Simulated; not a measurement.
# S2Cl6Sb, a composed functional: a self-consistent calculation at fixed positions

Program: an electronic-structure code (development build), plane waves with its own PAW datasets. The cell is a crystal's, with a point defect. It was generated, and needn't be a real material.

## Input

Lengths are in Å, energies in eV and positions fractional. Keys for the starting density, mixing and convergence are left out.

```yaml
crystal:
  lattice:
    - [0.032427, -0.080633, 7.000868]
    - [4.624892, -3.986042, 3.567242]
    - [4.669053, 4.075334, -3.524591]
  atoms:
    - { symbol: S, position: [0.154498, 0.306088, 0.671924] }
    - { symbol: S, position: [0.841978, 0.673551, 0.293991] }
    - { symbol: Cl, position: [0.345405, 0.660809, 0.290848] }
    - { symbol: Cl, position: [0.737346, 0.239735, 0.739078] }
    - { symbol: Sb, position: [0.022239, 0.982571, 0.046085] }
    - { symbol: Cl, position: [0.222898, 0.215755, 0.172401] }
    - { symbol: Cl, position: [0.234501, 0.816182, 0.860718] }
    - { symbol: Cl, position: [0.726527, 0.186442, 0.164108] }
    - { symbol: Cl, position: [0.774515, 0.78479, 0.833558] }
kpoints:
  mp_grid: { grid: [4, 3, 3], shift: [0.0, 0.5, 0.5] }
magnetization:
  spin_polarized: false
scf:
  occupations: { method: gaussian, width: 0.2708 }
  lower_state_search: "off"
hamiltonian:
  pseudopotentials: { kind: paw }
  xc: { exchange: { rpw86: 0.53, rpbe: 0.47 }, correlation: pbe }
total_charge: -1
basis:
  ecutwfc: 420
```

## Result

- Free energy: -14870.3632 eV per cell, -1652.2626 eV per atom (its zero depends on the PAW datasets)
- Energy extrapolated to zero smearing: -14870.1965 eV per cell
- Valence electrons: 70
- k-points at the start of the run: 19
- Spin: not polarised

Electrons near each atom are the smooth valence density's integral over a sphere (radii in Å: S 1.32, Cl 1.28, Sb 1.40). The spheres may overlap, only waves up to 11 Å⁻¹ are summed, and the values aren't ionic charges.

| Atom | Electrons |
|---|---|
| S 1 | 4.78 |
| S 2 | 4.79 |
| Cl 3 | 6.26 |
| Cl 4 | 6.32 |
| Sb 5 | 13.42 |
| Cl 6 | 6.18 |
| Cl 7 | 6.33 |
| Cl 8 | 6.24 |
| Cl 9 | 6.17 |

Long-wave Fourier components of the smooth valence density, as its integral over the cell times exp(-iG·r), in electrons:

| h k l | d, Å | Re | Im |
|---|---|---|---|
| 0 0 1 | 6.112 | 19.1 | -4.31 |
| 0 1 0 | 5.996 | 13.0 | 0.21 |
| 1 1 0 | 5.617 | 14.0 | 0.65 |
| 1 0 -1 | 5.565 | 15.6 | -0.76 |
| 1 1 -1 | 5.323 | 13.5 | 3.15 |
| 1 0 0 | 5.202 | 14.9 | -0.63 |
| 0 1 1 | 4.646 | 16.3 | 2.32 |
| 0 1 -1 | 3.989 | 14.7 | 1.68 |
| 1 0 -2 | 3.510 | 8.79 | 1.90 |
| 1 1 1 | 3.500 | 11.1 | -2.01 |
| 2 1 -1 | 3.500 | 7.06 | -2.72 |
| 1 2 0 | 3.490 | 11.4 | 1.23 |
| 1 -1 -1 | 3.432 | 7.60 | -0.05 |
| 1 1 -2 | 3.289 | 6.45 | 1.17 |

This state isn't known to be the ground state.
